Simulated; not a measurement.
# IrMg, r2SCAN: a self-consistent calculation at fixed positions

Program: an electronic-structure code (development build), plane waves with its own PAW datasets. The cell is a known structure type with other elements put in, at an estimated volume. It was generated, and needn't be a real material.

## Input

Lengths are in Å, energies in eV and positions fractional. Keys for the starting density, mixing and convergence are left out.

```yaml
crystal:
  lattice:
    - [3.148123, 0.0, 0.0]
    - [0.0, 3.148123, 0.0]
    - [0.0, 0.0, 3.148123]
  atoms:
    - { symbol: Ir, position: [0.5, 0.5, 0.5] }
    - { symbol: Mg, position: [0.0, 0.0, 0.0] }
kpoints:
  mp_grid: { grid: [6, 6, 6], shift: [0.5, 0.5, 0.5] }
magnetization:
  spin_polarized: false
scf:
  occupations: { method: fermi_dirac }
  lower_state_search: "off"
hamiltonian:
  pseudopotentials: { kind: paw }
  xc: r2scan
basis:
  ecutwfc: 500
```

## Result

- Free energy: -13875.6416 eV per cell, -6937.8208 eV per atom (its zero depends on the PAW datasets)
- Energy extrapolated to zero smearing: -13875.6179 eV per cell
- Valence electrons: 27
- k-points at the start of the run: 10
- Spin: not polarised

Electrons near each atom are the smooth valence density's integral over a sphere (radii in Å: Ir 1.40, Mg 1.40). The spheres may overlap, only waves up to 11 Å⁻¹ are summed, and the values aren't ionic charges.

| Atom | Electrons |
|---|---|
| Ir 1 | 15.89 |
| Mg 2 | 9.42 |

Long-wave Fourier components of the smooth valence density, as the integral over the cell of the density times exp(-iG·r), in electrons:

| h k l | d, Å | Re | Im |
|---|---|---|---|
| 0 0 1 | 3.148 | -3.15 | 0.00 |
| 0 1 0 | 3.148 | -3.15 | 0.00 |
| 1 0 0 | 3.148 | -3.15 | 0.00 |
| 0 1 1 | 2.226 | 12.9 | 0.00 |
| 0 1 -1 | 2.226 | 12.9 | 0.00 |
| 1 0 1 | 2.226 | 12.9 | 0.00 |
| 1 0 -1 | 2.226 | 12.9 | 0.00 |
| 1 1 0 | 2.226 | 12.9 | 0.00 |
| 1 -1 0 | 2.226 | 12.9 | 0.00 |
| 1 1 1 | 1.818 | 0.66 | 0.00 |
| 1 1 -1 | 1.818 | 0.66 | 0.00 |
| 1 -1 1 | 1.818 | 0.66 | 0.00 |
| 1 -1 -1 | 1.818 | 0.66 | 0.00 |
| 0 0 2 | 1.574 | 8.07 | 0.00 |

This state isn't known to be the ground state.
